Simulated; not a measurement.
# SnSe4Cu2ZnN, a composed functional +U: a self-consistent calculation at fixed positions

Program: an electronic-structure code (development build), plane waves with its own PAW datasets. The cell is a crystal's, with a point defect. It was generated, and needn't be a real material.

## Input

Lengths are in Å, energies in eV and positions fractional. Keys for the starting density, mixing and convergence are left out.

```yaml
crystal:
  lattice:
    - [0.001738, 5.973813, 0.024531]
    - [5.851377, 0.001738, 0.003913]
    - [2.922658, 2.963327, -5.832878]
  atoms:
    - { symbol: Sn, position: [0.494211, 0.537823, 0.002898] }
    - { symbol: Se, position: [0.634454, 0.637617, 0.276487] }
    - { symbol: Se, position: [0.374142, 0.915091, 0.72607] }
    - { symbol: Se, position: [0.13607, 0.128661, 0.243739] }
    - { symbol: Se, position: [0.859123, 0.362436, 0.745108] }
    - { symbol: Cu, position: [0.764133, 0.256843, 0.481344] }
    - { symbol: Cu, position: [0.238302, 0.741794, 0.513276] }
    - { symbol: Zn, position: [0.002157, 0.00935, 0.01403] }
    - { symbol: "N", position: [0.06061, 0.4299, 0.972053] }
kpoints:
  mp_grid: { grid: [4, 4, 3], shift: [0.0, 0.0, 0.5] }
magnetization:
  spin_polarized: false
scf:
  occupations: { method: fermi_dirac }
  lower_state_search: "off"
hamiltonian:
  pseudopotentials: { kind: paw }
  xc: { exchange: r2scan, correlation: pbe }
  hubbard:
    projectors: all-electron-ortho-atomic
    sites: [{ species: Cu, l: d, u_eff: 5.27 }]
total_charge: -1
basis:
  ecutwfc: 500
```

## Result

- Free energy: -44908.7276 eV per cell, -4989.8586 eV per atom (its zero depends on the PAW datasets)
- Energy extrapolated to zero smearing: -44908.6572 eV per cell
- Valence electrons: 134
- k-points at the start of the run: 26
- Spin: not polarised

Electrons near each atom are the smooth valence density's integral over a sphere (radii in Å: Sn 1.40, Se 1.40, Cu 1.40, Zn 1.40, N 1.02). The spheres may overlap, only waves up to 11 Å⁻¹ are summed, and the values aren't ionic charges.

| Atom | Electrons |
|---|---|
| Sn 1 | 12.16 |
| Se 2 | 15.15 |
| Se 3 | 15.15 |
| Se 4 | 15.23 |
| Se 5 | 15.11 |
| Cu 6 | 18.57 |
| Cu 7 | 18.44 |
| Zn 8 | 11.25 |
| N 9 | 4.48 |

Eigenvalues of the Hubbard occupation matrices (for one spin):

- Cu 6 3d: 0.98 0.99 0.99 0.99 0.99
- Cu 7 3d: 0.98 0.99 0.99 0.99 0.99

Long-wave Fourier components of the smooth valence density, as its integral over the cell times exp(-iG·r), in electrons:

| h k l | d, Å | Re | Im |
|---|---|---|---|
| 0 0 1 | 5.847 | -12.5 | -0.84 |
| 1 0 0 | 5.338 | 4.95 | -1.40 |
| 1 0 1 | 5.302 | 6.13 | -4.05 |
| 0 1 0 | 5.236 | -2.74 | -2.87 |
| 0 1 1 | 5.230 | -1.66 | -2.04 |
| 1 1 1 | 4.181 | -17.2 | 0.89 |
| 1 -1 0 | 4.179 | -15.9 | 2.66 |
| 1 1 0 | 3.412 | 41.0 | -49.1 |
| 1 -1 -1 | 3.408 | 43.6 | 52.6 |
| 1 -1 1 | 3.392 | 48.6 | -41.6 |
| 1 1 2 | 3.390 | 46.6 | 40.4 |
| 1 0 -1 | 3.277 | 1.09 | -1.64 |
| 1 0 2 | 3.252 | -4.96 | -3.49 |
| 0 1 -1 | 3.246 | -1.75 | -2.98 |

This state isn't known to be the ground state.
